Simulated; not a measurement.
# O2Er2Se, PBE +U: a self-consistent calculation at fixed positions

Program: an electronic-structure code (development build), plane waves with its own PAW datasets. The cell matches entry 2310837 of the Crystallography Open Database, at 0.961 times its volume per atom.

## Input

Lengths are in Å, energies in eV and positions fractional. Keys for the starting density, mixing and convergence are left out.

```yaml
crystal:
  lattice:
    - [3.741911, 0.0, 0.0]
    - [-1.8709555, 3.24059164, 0.0]
    - [0.0, 0.0, 6.65393088]
  symmetry: { detect: false, time_reversal: true }
  atoms:
    - { symbol: O, position: [0.3333, 0.6667, 0.62] }
    - { symbol: O, position: [0.6667, 0.3333, 0.38] }
    - { symbol: Er, position: [0.3333, 0.6667, 0.29], spin: 3.0 }
    - { symbol: Er, position: [0.6667, 0.3333, 0.71], spin: 3.0 }
    - { symbol: Se, position: [0.0, 0.0, 0.0] }
kpoints:
  mp_grid: { grid: [6, 6, 3], shift: [0.0, 0.0, 0.0] }
magnetization:
  spin_polarized: true
scf:
  occupations: { method: fermi_dirac }
  lower_state_search: standard
hamiltonian:
  pseudopotentials: { kind: paw }
  xc: pbe
  hubbard:
    projectors: all-electron-ortho-atomic
    sites: [{ species: Er, l: f, u_eff: 4.43 }]
basis:
  ecutwfc: 420
```

## Result

- Free energy: -30787.0577 eV per cell, -6157.4115 eV per atom (its zero depends on the PAW datasets)
- Energy extrapolated to zero smearing: -30787.0575 eV per cell
- Valence electrons: 72
- k-points at the start of the run: 56
- Spin: collinear
- Total spin moment of the cell: about 0.0 μB

Electrons near each atom are the smooth valence density's integral over a sphere (radii in Å: O 0.95, Er 1.40, Se 1.40). The spheres may overlap, only waves up to 11 Å⁻¹ are summed, and the values aren't ionic charges. The spin moments are the program's own, from other spheres that don't overlap.

| Atom | Electrons | Spin moment, μB |
|---|---|---|
| O 1 | 5.76 | 0.00 |
| O 2 | 5.76 | 0.00 |
| Er 3 | 20.02 | 2.94 |
| Er 4 | 20.02 | -2.94 |
| Se 5 | 15.29 | 0.00 |

Long-wave Fourier components of the smooth valence density, as its integral over the cell times exp(-iG·r), in electrons:

| h k l | d, Å | Re | Im |
|---|---|---|---|
| 0 0 1 | 6.654 | -3.38 | 0.00 |
| 0 0 2 | 3.327 | -14.5 | 0.00 |
| 0 1 0 | 3.241 | -8.43 | 0.00 |
| 1 0 0 | 3.241 | -8.43 | 0.00 |
| 1 -1 0 | 3.241 | -8.45 | 0.00 |
| 0 1 1 | 2.913 | 35.9 | 0.00 |
| 0 1 -1 | 2.913 | -0.79 | 0.00 |
| 1 0 1 | 2.913 | -0.79 | 0.00 |
| 1 0 -1 | 2.913 | 35.9 | 0.00 |
| 1 -1 1 | 2.913 | 35.9 | 0.00 |
| 1 -1 -1 | 2.913 | -0.78 | 0.00 |
| 0 1 2 | 2.321 | 15.5 | 0.00 |
| 0 1 -2 | 2.321 | 22.5 | 0.00 |
| 1 0 2 | 2.321 | 22.5 | 0.00 |

This state isn't known to be the ground state. An open f shell has many self-consistent states, and a run often ends in a higher one.
